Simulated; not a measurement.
# Mg4Ge2O8, r2SCAN: a self-consistent calculation at fixed positions

Program: an electronic-structure code (development build), plane waves with its own PAW datasets. The cell is strained, with displaced atoms. It was generated, and needn't be a real material.

## Input

Lengths are in Å, energies in eV and positions fractional. Keys for the starting density, mixing and convergence are left out.

```yaml
crystal:
  lattice:
    - [0.006354, 4.086211, 4.094932]
    - [4.087156, 0.009216, 4.09207]
    - [4.093887, 4.09008, 0.002485]
  atoms:
    - { symbol: Mg, position: [0.02572, 0.0227, 0.981227] }
    - { symbol: Mg, position: [0.515265, 0.964465, 0.018045] }
    - { symbol: Mg, position: [0.023074, 0.009626, 0.478512] }
    - { symbol: Mg, position: [0.010274, 0.509811, 0.991126] }
    - { symbol: Ge, position: [0.638793, 0.590933, 0.625046] }
    - { symbol: Ge, position: [0.357463, 0.354483, 0.394865] }
    - { symbol: O, position: [0.791401, 0.718277, 0.240461] }
    - { symbol: O, position: [0.25491, 0.756158, 0.245233] }
    - { symbol: O, position: [0.737249, 0.727688, 0.779385] }
    - { symbol: O, position: [0.761665, 0.254226, 0.289926] }
    - { symbol: O, position: [0.819642, 0.265187, 0.703583] }
    - { symbol: O, position: [0.259592, 0.271483, 0.744509] }
    - { symbol: O, position: [0.236138, 0.731785, 0.811587] }
    - { symbol: O, position: [0.268938, 0.210781, 0.263603] }
kpoints:
  mp_grid: { grid: [4, 4, 4], shift: [0.0, 0.0, 0.0] }
magnetization:
  spin_polarized: false
scf:
  occupations: { method: fermi_dirac }
  lower_state_search: "off"
hamiltonian:
  pseudopotentials: { kind: paw }
  xc: r2scan
basis:
  ecutwfc: 500
```

## Result

- Free energy: -20871.4587 eV per cell, -1490.8185 eV per atom (its zero depends on the PAW datasets)
- Energy extrapolated to zero smearing: -20871.4587 eV per cell
- Valence electrons: 116
- k-points at the start of the run: 36
- Spin: not polarised

Electrons near each atom are the smooth valence density's integral over a sphere (radii in Å: Mg 1.40, Ge 1.40, O 0.95). The spheres may overlap, only waves up to 11 Å⁻¹ are summed, and the values aren't ionic charges.

| Atom | Electrons |
|---|---|
| Mg 1 | 10.06 |
| Mg 2 | 10.00 |
| Mg 3 | 10.46 |
| Mg 4 | 10.52 |
| Ge 5 | 14.91 |
| Ge 6 | 14.60 |
| O 7 | 5.85 |
| O 8 | 5.84 |
| O 9 | 5.83 |
| O 10 | 5.80 |
| O 11 | 6.03 |
| O 12 | 5.95 |
| O 13 | 5.83 |
| O 14 | 5.93 |

Long-wave Fourier components of the smooth valence density, as the integral over the cell of the density times exp(-iG·r), in electrons:

| h k l | d, Å | Re | Im |
|---|---|---|---|
| 1 1 1 | 4.727 | -1.51 | 1.48 |
| 0 0 1 | 4.723 | -0.54 | -0.12 |
| 1 0 0 | 4.717 | 5.04 | -3.01 |
| 0 1 0 | 4.713 | -2.60 | -2.00 |
| 1 1 0 | 4.092 | -2.15 | -7.31 |
| 0 1 1 | 4.087 | 2.30 | 4.46 |
| 1 0 1 | 4.083 | -1.01 | -0.71 |
| 1 1 2 | 2.893 | -16.9 | 3.33 |
| 2 1 1 | 2.893 | -17.6 | 0.20 |
| 1 0 -1 | 2.892 | 17.6 | -2.88 |
| 1 2 1 | 2.892 | -17.6 | -6.69 |
| 0 1 -1 | 2.889 | 16.7 | 15.3 |
| 1 -1 0 | 2.884 | 17.7 | -3.13 |
| 2 2 1 | 2.469 | 24.6 | 0.73 |

This state isn't known to be the ground state.
